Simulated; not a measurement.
# Mo4Zr2, r2SCAN: a self-consistent calculation at fixed positions

Program: an electronic-structure code (development build), plane waves with its own PAW datasets. The cell is a known structure type with other elements put in, at an estimated volume. It was generated, and needn't be a real material.

## Input

Lengths are in Å, energies in eV and positions fractional. Keys for the starting density, mixing and convergence are left out.

```yaml
crystal:
  lattice:
    - [0.0, 3.71570919, 3.71570919]
    - [3.71570919, 0.0, 3.71570919]
    - [3.71570919, 3.71570919, 0.0]
  atoms:
    - { symbol: Mo, position: [0.625, 0.625, 0.625] }
    - { symbol: Mo, position: [0.125, 0.625, 0.625] }
    - { symbol: Mo, position: [0.625, 0.625, 0.125] }
    - { symbol: Mo, position: [0.625, 0.125, 0.625] }
    - { symbol: Zr, position: [0.0, 0.0, 0.0] }
    - { symbol: Zr, position: [0.25, 0.25, 0.25] }
kpoints:
  mp_grid: { grid: [4, 4, 4], shift: [0.0, 0.0, 0.0] }
magnetization:
  spin_polarized: false
scf:
  occupations: { method: fermi_dirac }
  lower_state_search: "off"
hamiltonian:
  pseudopotentials: { kind: paw }
  xc: r2scan
basis:
  ecutwfc: 500
```

## Result

- Free energy: -28261.0791 eV per cell, -4710.1799 eV per atom (its zero depends on the PAW datasets)
- Energy extrapolated to zero smearing: -28261.0479 eV per cell
- Valence electrons: 80
- k-points at the start of the run: 8
- Spin: not polarised

Electrons near each atom are the smooth valence density's integral over a sphere (radii in Å: Mo 1.40, Zr 1.40). The spheres may overlap, only waves up to 11 Å⁻¹ are summed, and the values aren't ionic charges.

| Atom | Electrons |
|---|---|
| Mo 1 | 13.05 |
| Mo 2 | 13.05 |
| Mo 3 | 13.05 |
| Mo 4 | 13.05 |
| Zr 5 | 10.08 |
| Zr 6 | 10.08 |

Long-wave Fourier components of the smooth valence density, as its integral over the cell times exp(-iG·r), in electrons:

| h k l | d, Å | Re | Im |
|---|---|---|---|
| 0 0 1 | 4.290 | -6.32 | 6.32 |
| 0 1 0 | 4.290 | -6.32 | 6.32 |
| 1 0 0 | 4.290 | -6.32 | 6.32 |
| 1 1 1 | 4.290 | -6.32 | -6.32 |
| 0 1 -1 | 2.627 | 9.92 | 0.00 |
| 1 0 -1 | 2.627 | 9.92 | 0.00 |
| 1 1 2 | 2.627 | 9.92 | 0.00 |
| 1 2 1 | 2.627 | 9.92 | 0.00 |
| 1 -1 0 | 2.627 | 9.92 | 0.00 |
| 2 1 1 | 2.627 | 9.92 | 0.00 |
| 0 1 2 | 2.241 | 11.3 | 11.3 |
| 0 2 1 | 2.241 | 11.3 | 11.3 |
| 1 0 2 | 2.241 | 11.3 | 11.3 |
| 1 1 -1 | 2.241 | 11.3 | -11.3 |

This state isn't known to be the ground state.
